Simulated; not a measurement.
# BaMnF3, LDA: a self-consistent calculation at fixed positions

Program: an electronic-structure code (development build), plane waves with its own PAW datasets. The cell is a known structure type with other elements put in, at an estimated volume. It was generated, and needn't be a real material.

## Input

Lengths are in Å, energies in eV and positions fractional. Keys for the starting density, mixing and convergence are left out.

```yaml
crystal:
  lattice:
    - [4.12228769, 0.0, 0.0]
    - [0.0, 4.12228769, 0.0]
    - [0.0, 0.0, 4.14641005]
  atoms:
    - { symbol: Ba, position: [0.0, 0.0, 0.0] }
    - { symbol: Mn, position: [0.5, 0.5, 0.5021] }
    - { symbol: F, position: [0.5, 0.5, 0.9847] }
    - { symbol: F, position: [0.5, 0.0, 0.513] }
    - { symbol: F, position: [0.0, 0.5, 0.513] }
kpoints:
  mp_grid: { grid: [5, 5, 4], shift: [0.5, 0.5, 0.5] }
magnetization:
  spin_polarized: false
scf:
  occupations: { method: cold, width: 0.0427 }
  lower_state_search: "off"
hamiltonian:
  pseudopotentials: { kind: paw }
  xc: lda
basis:
  ecutwfc: 420
```

## Result

- Free energy: -12004.2207 eV per cell, -2400.8441 eV per atom (its zero depends on the PAW datasets)
- Energy extrapolated to zero smearing: -12004.2196 eV per cell
- Valence electrons: 46
- k-points at the start of the run: 12
- Spin: not polarised

Electrons near each atom are the smooth valence density's integral over a sphere (radii in Å: Ba 1.40, Mn 1.40, F 0.96). The spheres may overlap, only waves up to 11 Å⁻¹ are summed, and the values aren't ionic charges.

| Atom | Electrons |
|---|---|
| Ba 1 | 7.35 |
| Mn 2 | 14.84 |
| F 3 | 6.70 |
| F 4 | 6.69 |
| F 5 | 6.69 |

Long-wave Fourier components of the smooth valence density, as its integral over the cell times exp(-iG·r), in electrons:

| h k l | d, Å | Re | Im |
|---|---|---|---|
| 0 0 1 | 4.146 | -13.0 | 1.75 |
| 0 1 0 | 4.122 | -13.0 | 0.00 |
| 1 0 0 | 4.122 | -13.0 | 0.00 |
| 0 1 1 | 2.923 | 8.24 | -0.65 |
| 0 1 -1 | 2.923 | 8.24 | 0.65 |
| 1 0 1 | 2.923 | 8.24 | -0.65 |
| 1 0 -1 | 2.923 | 8.24 | 0.65 |
| 1 1 0 | 2.915 | 8.19 | 0.00 |
| 1 -1 0 | 2.915 | 8.19 | 0.00 |
| 1 1 1 | 2.385 | 7.03 | -0.20 |
| 1 1 -1 | 2.385 | 7.03 | 0.20 |
| 1 -1 1 | 2.385 | 7.03 | -0.20 |
| 1 -1 -1 | 2.385 | 7.03 | 0.20 |
| 0 0 2 | 2.073 | 21.1 | -0.75 |

This state isn't known to be the ground state.
